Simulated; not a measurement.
# Sc2Ge2Pt2, r2SCAN: a self-consistent calculation at fixed positions

Program: an electronic-structure code (development build), plane waves with its own PAW datasets. The cell is a known structure type with other elements put in, at an estimated volume. It was generated, and needn't be a real material.

## Input

Lengths are in Å, energies in eV and positions fractional. Keys for the starting density, mixing and convergence are left out.

```yaml
crystal:
  lattice:
    - [2.095136, 3.628882, 0.0]
    - [-2.095136, 3.628882, 0.0]
    - [0.0, 0.0, 6.658412]
  atoms:
    - { symbol: Sc, position: [0.0, 0.0, 0.0012] }
    - { symbol: Sc, position: [0.0, 0.0, 0.5012] }
    - { symbol: Ge, position: [0.3333, 0.3334, 0.298] }
    - { symbol: Ge, position: [0.6666, 0.6667, 0.798] }
    - { symbol: Pt, position: [0.3333, 0.3334, 0.7] }
    - { symbol: Pt, position: [0.6666, 0.6667, 0.2] }
kpoints:
  mp_grid: { grid: [5, 5, 3], shift: [0.0, 0.0, 0.5] }
magnetization:
  spin_polarized: false
scf:
  occupations: { method: fermi_dirac }
  lower_state_search: "off"
hamiltonian:
  pseudopotentials: { kind: paw }
  xc: r2scan
basis:
  ecutwfc: 500
```

## Result

- Free energy: -37967.1449 eV per cell, -6327.8575 eV per atom (its zero depends on the PAW datasets)
- Energy extrapolated to zero smearing: -37967.0861 eV per cell
- Valence electrons: 86
- k-points at the start of the run: 24
- Spin: not polarised

Electrons near each atom are the smooth valence density's integral over a sphere (radii in Å: Sc 1.40, Ge 1.40, Pt 1.40). The spheres may overlap, only waves up to 11 Å⁻¹ are summed, and the values aren't ionic charges.

| Atom | Electrons |
|---|---|
| Sc 1 | 9.62 |
| Sc 2 | 9.62 |
| Ge 3 | 13.42 |
| Ge 4 | 13.42 |
| Pt 5 | 17.33 |
| Pt 6 | 17.33 |

Long-wave Fourier components of the smooth valence density, as the integral over the cell of the density times exp(-iG·r), in electrons:

| h k l | d, Å | Re | Im |
|---|---|---|---|
| 1 0 0 | 3.629 | -8.81 | -0.01 |
| 0 1 0 | 3.629 | -8.81 | 0.01 |
| 1 1 0 | 3.629 | -8.80 | 0.00 |
| 0 0 2 | 3.329 | -22.4 | -2.61 |
| 1 0 1 | 3.186 | 2.37 | 11.3 |
| 1 0 -1 | 3.186 | -2.38 | 11.3 |
| 0 1 1 | 3.186 | 2.38 | 11.3 |
| 0 1 -1 | 3.186 | -2.37 | 11.3 |
| 1 1 1 | 3.186 | -2.37 | -11.3 |
| 1 1 -1 | 3.186 | 2.37 | -11.3 |
| 0 1 2 | 2.453 | 24.4 | 0.08 |
| 0 1 -2 | 2.453 | 24.4 | -0.09 |
| 1 0 2 | 2.453 | 24.4 | 0.09 |
| 1 0 -2 | 2.453 | 24.4 | -0.08 |

This state isn't known to be the ground state.
